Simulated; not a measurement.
# NiAgO2, B3LYP: a self-consistent calculation at fixed positions

Program: an electronic-structure code (development build), plane waves with its own PAW datasets. The cell is strained, with displaced atoms. It was generated, and needn't be a real material.

## Input

Lengths are in Å, energies in eV and positions fractional. Keys for the starting density, mixing and convergence are left out.

```yaml
crystal:
  lattice:
    - [2.983662, -0.001736, -0.005536]
    - [-1.493334, 2.575647, 0.006751]
    - [-0.010531, -1.706934, 6.189185]
  atoms:
    - { symbol: Ni, position: [0.512448, 0.943492, 0.515479], spin: 2.0 }
    - { symbol: Ag, position: [0.964341, 0.956637, 0.983046] }
    - { symbol: O, position: [0.109846, 0.228227, 0.347681] }
    - { symbol: O, position: [0.875846, 0.783599, 0.639196] }
kpoints:
  mp_grid: { grid: [7, 7, 3], shift: [0, 0, 0] }
magnetization:
  spin_polarized: true
scf:
  occupations: { method: gaussian, width: 0.062 }
hamiltonian:
  pseudopotentials: { kind: paw }
  xc: b3lyp
basis:
  ecutwfc: 420
```

## Result

- Free energy: -14585.1090 eV per cell, -3646.2773 eV per atom (its zero depends on the PAW datasets)
- Energy extrapolated to zero smearing: -14585.1090 eV per cell
- Valence electrons: 49
- k-points at the start of the run: 74
- Spin: collinear
- Total spin moment of the cell: about 1.0 μB

Electrons near each atom are the smooth valence density's integral over a sphere (radii in Å: Ni 1.38, Ag 1.40, O 0.95). The spheres may overlap, only waves up to 11 Å⁻¹ are summed, and the values aren't ionic charges. The spin moments are the program's own, from other spheres that don't overlap.

| Atom | Electrons | Spin moment, μB |
|---|---|---|
| Ni 1 | 18.83 | 0.78 |
| Ag 2 | 18.04 | 0.00 |
| O 3 | 5.65 | 0.09 |
| O 4 | 5.85 | 0.04 |

Long-wave Fourier components of the smooth valence density, as its integral over the cell times exp(-iG·r), in electrons:

| h k l | d, Å | Re | Im |
|---|---|---|---|
| 0 0 1 | 6.192 | -6.42 | 3.09 |
| 0 0 2 | 3.096 | 23.6 | -0.05 |
| 1 -1 0 | 2.560 | 6.12 | 5.15 |
| 1 0 0 | 2.555 | 4.35 | 3.71 |
| 0 1 -1 | 2.549 | 5.15 | -4.01 |
| 1 0 -1 | 2.487 | 23.5 | 1.47 |
| 1 -1 1 | 2.485 | 21.3 | -5.45 |
| 0 1 0 | 2.483 | 23.1 | 7.07 |
| 1 -1 -1 | 2.262 | 13.7 | -5.61 |
| 1 0 1 | 2.254 | 13.6 | 0.58 |
| 0 1 -2 | 2.249 | 12.5 | 7.38 |
| 1 0 -2 | 2.121 | -7.17 | -0.96 |
| 0 1 1 | 2.119 | -7.88 | 0.56 |
| 1 -1 2 | 2.116 | -5.05 | 7.05 |

This state isn't known to be the ground state.
